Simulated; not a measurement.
# SnIrSc, RPBE +U: a self-consistent calculation at fixed positions

Program: an electronic-structure code (development build), plane waves with its own PAW datasets. The cell is a known structure type with other elements put in, then strained and with its atoms displaced. It was generated, and needn't be a real material.

## Input

Lengths are in Å, energies in eV and positions fractional. Keys for the starting density, mixing and convergence are left out.

```yaml
crystal:
  lattice:
    - [0.001876, 3.066927, 3.063174]
    - [3.10085, -0.018103, 3.083154]
    - [3.117818, 3.103875, -0.035072]
  atoms:
    - { symbol: Sn, position: [0.987173, 0.043133, 0.998732] }
    - { symbol: Ir, position: [0.762916, 0.719119, 0.769842] }
    - { symbol: Sc, position: [0.502645, 0.519128, 0.471483] }
kpoints:
  mp_grid: { grid: [5, 5, 5], shift: [0.5, 0.5, 0.0] }
magnetization:
  spin_polarized: false
scf:
  occupations: { method: fermi_dirac, width: 0.1009 }
  lower_state_search: "off"
hamiltonian:
  pseudopotentials: { kind: paw }
  xc: rpbe
  hubbard:
    projectors: all-electron-ortho-atomic
    sites: [{ species: Sc, l: d, u_eff: 4.66 }]
basis:
  ecutwfc: 420
```

## Result

- Free energy: -20119.7680 eV per cell, -6706.5893 eV per atom (its zero depends on the PAW datasets)
- Energy extrapolated to zero smearing: -20119.7307 eV per cell
- Valence electrons: 42
- k-points at the start of the run: 63
- Spin: not polarised

Electrons near each atom are the smooth valence density's integral over a sphere (radii in Å: Sn 1.40, Ir 1.40, Sc 1.40). The spheres may overlap, only waves up to 11 Å⁻¹ are summed, and the values aren't ionic charges.

| Atom | Electrons |
|---|---|
| Sn 1 | 12.62 |
| Ir 2 | 16.38 |
| Sc 3 | 9.66 |

Eigenvalues of the Hubbard occupation matrices (for one spin):

- Sc 3 3d: 0.12 0.13 0.16 0.18 0.19

Long-wave Fourier components of the smooth valence density, as its integral over the cell times exp(-iG·r), in electrons:

| h k l | d, Å | Re | Im |
|---|---|---|---|
| 0 0 1 | 3.611 | 3.86 | 10.5 |
| 0 1 0 | 3.585 | -0.39 | 9.82 |
| 1 1 1 | 3.557 | 1.93 | -13.6 |
| 1 0 0 | 3.554 | 3.14 | 12.4 |
| 0 1 1 | 3.108 | 4.16 | -2.54 |
| 1 0 1 | 3.094 | 4.55 | 3.91 |
| 1 1 0 | 3.090 | 4.30 | -3.64 |
| 0 1 -1 | 2.206 | 16.4 | -0.86 |
| 1 1 2 | 2.200 | 16.8 | -0.93 |
| 1 0 -1 | 2.197 | 16.9 | -0.16 |
| 1 2 1 | 2.186 | 16.3 | -1.70 |
| 1 -1 0 | 2.186 | 16.3 | 0.68 |
| 2 1 1 | 2.167 | 16.7 | -1.08 |
| 0 1 2 | 1.881 | 0.80 | -7.00 |

This state isn't known to be the ground state.
